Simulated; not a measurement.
# Hf2Si2Bi2, PBE: a self-consistent calculation at fixed positions

Program: an electronic-structure code (development build), plane waves with its own PAW datasets. The cell is a known structure type with other elements put in, then strained and with its atoms displaced. It was generated, and needn't be a real material.

## Input

Lengths are in Å, energies in eV and positions fractional. Keys for the starting density, mixing and convergence are left out.

```yaml
crystal:
  lattice:
    - [3.555322, 0.00321, 0.055533]
    - [0.00321, 3.601777, 0.019291]
    - [0.147232, 0.051145, 9.427202]
  atoms:
    - { symbol: Hf, position: [0.99115, 0.446353, 0.214671] }
    - { symbol: Hf, position: [0.453941, 0.963493, 0.778819] }
    - { symbol: Si, position: [0.91471, 0.986935, 0.003133] }
    - { symbol: Si, position: [0.492455, 0.44437, 0.990617] }
    - { symbol: Bi, position: [0.040174, 0.456055, 0.608254] }
    - { symbol: Bi, position: [0.485315, 0.955205, 0.357236] }
kpoints:
  mp_grid: { grid: [5, 5, 2], shift: [0.5, 0.0, 0.0] }
magnetization:
  spin_polarized: false
scf:
  occupations: { method: fermi_dirac }
  lower_state_search: "off"
hamiltonian:
  pseudopotentials: { kind: paw }
  xc: pbe
basis:
  ecutwfc: 420
```

## Result

- Free energy: -57507.9867 eV per cell, -9584.6645 eV per atom (its zero depends on the PAW datasets)
- Energy extrapolated to zero smearing: -57507.9506 eV per cell
- Valence electrons: 90
- k-points at the start of the run: 26
- Spin: not polarised

Electrons near each atom are the smooth valence density's integral over a sphere (radii in Å: Hf 1.40, Si 1.40, Bi 1.40). The spheres may overlap, only waves up to 11 Å⁻¹ are summed, and the values aren't ionic charges.

| Atom | Electrons |
|---|---|
| Hf 1 | 24.22 |
| Hf 2 | 24.11 |
| Si 3 | 3.75 |
| Si 4 | 3.76 |
| Bi 5 | 13.00 |
| Bi 6 | 13.11 |

Long-wave Fourier components of the smooth valence density, as its integral over the cell times exp(-iG·r), in electrons:

| h k l | d, Å | Re | Im |
|---|---|---|---|
| 0 0 1 | 9.423 | -2.48 | -1.79 |
| 0 0 2 | 4.712 | -35.1 | -1.44 |
| 0 1 0 | 3.602 | 0.67 | -2.43 |
| 1 0 0 | 3.554 | 0.31 | -6.83 |
| 0 1 1 | 3.376 | -5.94 | 22.3 |
| 1 0 1 | 3.360 | 6.54 | -21.3 |
| 0 1 -1 | 3.352 | 7.49 | -23.6 |
| 1 0 -1 | 3.292 | -7.41 | 25.4 |
| 0 0 3 | 3.141 | -6.85 | 2.71 |
| 1 0 2 | 2.881 | 3.88 | -23.8 |
| 0 1 2 | 2.876 | -11.8 | 27.0 |
| 0 1 -2 | 2.847 | 3.74 | -26.2 |
| 1 0 -2 | 2.796 | 1.92 | 30.7 |
| 1 1 0 | 2.532 | -38.7 | -15.3 |

This state isn't known to be the ground state.
